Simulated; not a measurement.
# LaYGe4Rh4, a composed functional: a self-consistent calculation at fixed positions

Program: an electronic-structure code (development build), plane waves with its own PAW datasets. The cell is a crystal's, with a point defect. It was generated, and needn't be a real material.

## Input

Lengths are in Å, energies in eV and positions fractional. Keys for the starting density, mixing and convergence are left out.

```yaml
crystal:
  lattice:
    - [-2.006665, 2.027573, 5.020063]
    - [4.025734, 0.001243, 0.004486]
    - [0.002485, 8.076578, 0.014551]
  atoms:
    - { symbol: La, position: [0.001475, 0.988467, 0.994679] }
    - { symbol: "Y", position: [0.968241, 0.008035, 0.50321] }
    - { symbol: Ge, position: [0.755263, 0.405452, 0.315165] }
    - { symbol: Ge, position: [0.74297, 0.351471, 0.801241] }
    - { symbol: Ge, position: [0.218124, 0.60073, 0.195107] }
    - { symbol: Ge, position: [0.254219, 0.628853, 0.680136] }
    - { symbol: Rh, position: [0.507294, 0.241787, 0.625786] }
    - { symbol: Rh, position: [0.484207, 0.285867, 0.128031] }
    - { symbol: Rh, position: [0.480393, 0.783802, 0.869433] }
    - { symbol: Rh, position: [0.505709, 0.762051, 0.364482] }
kpoints:
  mp_grid: { grid: [4, 5, 3], shift: [0.0, 0.0, 0.0] }
magnetization:
  spin_polarized: false
scf:
  occupations: { method: fermi_dirac, width: 0.0912 }
  lower_state_search: "off"
hamiltonian:
  pseudopotentials: { kind: paw }
  xc: { exchange: r2scan, correlation: pbesol }
basis:
  ecutwfc: 500
```

## Result

- Free energy: -53074.5614 eV per cell, -5307.4561 eV per atom (its zero depends on the PAW datasets)
- Energy extrapolated to zero smearing: -53074.4941 eV per cell
- Valence electrons: 146
- k-points at the start of the run: 31
- Spin: not polarised

Electrons near each atom are the smooth valence density's integral over a sphere (radii in Å: La 1.40, Y 1.40, Ge 1.40, Rh 1.40). The spheres may overlap, only waves up to 11 Å⁻¹ are summed, and the values aren't ionic charges.

| Atom | Electrons |
|---|---|
| La 1 | 8.35 |
| Y 2 | 8.89 |
| Ge 3 | 13.76 |
| Ge 4 | 13.84 |
| Ge 5 | 13.68 |
| Ge 6 | 13.71 |
| Rh 7 | 16.84 |
| Rh 8 | 16.66 |
| Rh 9 | 16.82 |
| Rh 10 | 16.68 |

Long-wave Fourier components of the smooth valence density, as its integral over the cell times exp(-iG·r), in electrons:

| h k l | d, Å | Re | Im |
|---|---|---|---|
| 0 0 1 | 7.484 | -2.34 | -0.06 |
| 1 0 1 | 5.162 | -0.39 | -7.13 |
| 1 0 0 | 5.019 | -39.8 | -0.24 |
| 1 0 2 | 3.751 | -15.3 | -0.51 |
| 0 0 2 | 3.742 | -22.5 | -0.83 |
| 0 1 0 | 3.739 | -18.2 | -0.43 |
| 1 -1 0 | 3.733 | -20.5 | 0.53 |
| 1 0 -1 | 3.590 | -0.05 | -1.46 |
| 0 1 1 | 3.549 | 1.57 | 7.10 |
| 1 -1 1 | 3.545 | 0.02 | -8.57 |
| 0 1 -1 | 3.172 | -2.65 | -7.30 |
| 1 -1 -1 | 3.168 | 0.98 | 6.00 |
| 0 1 2 | 2.852 | 4.68 | 5.00 |
| 1 -1 2 | 2.850 | 6.16 | -4.78 |

This state isn't known to be the ground state.
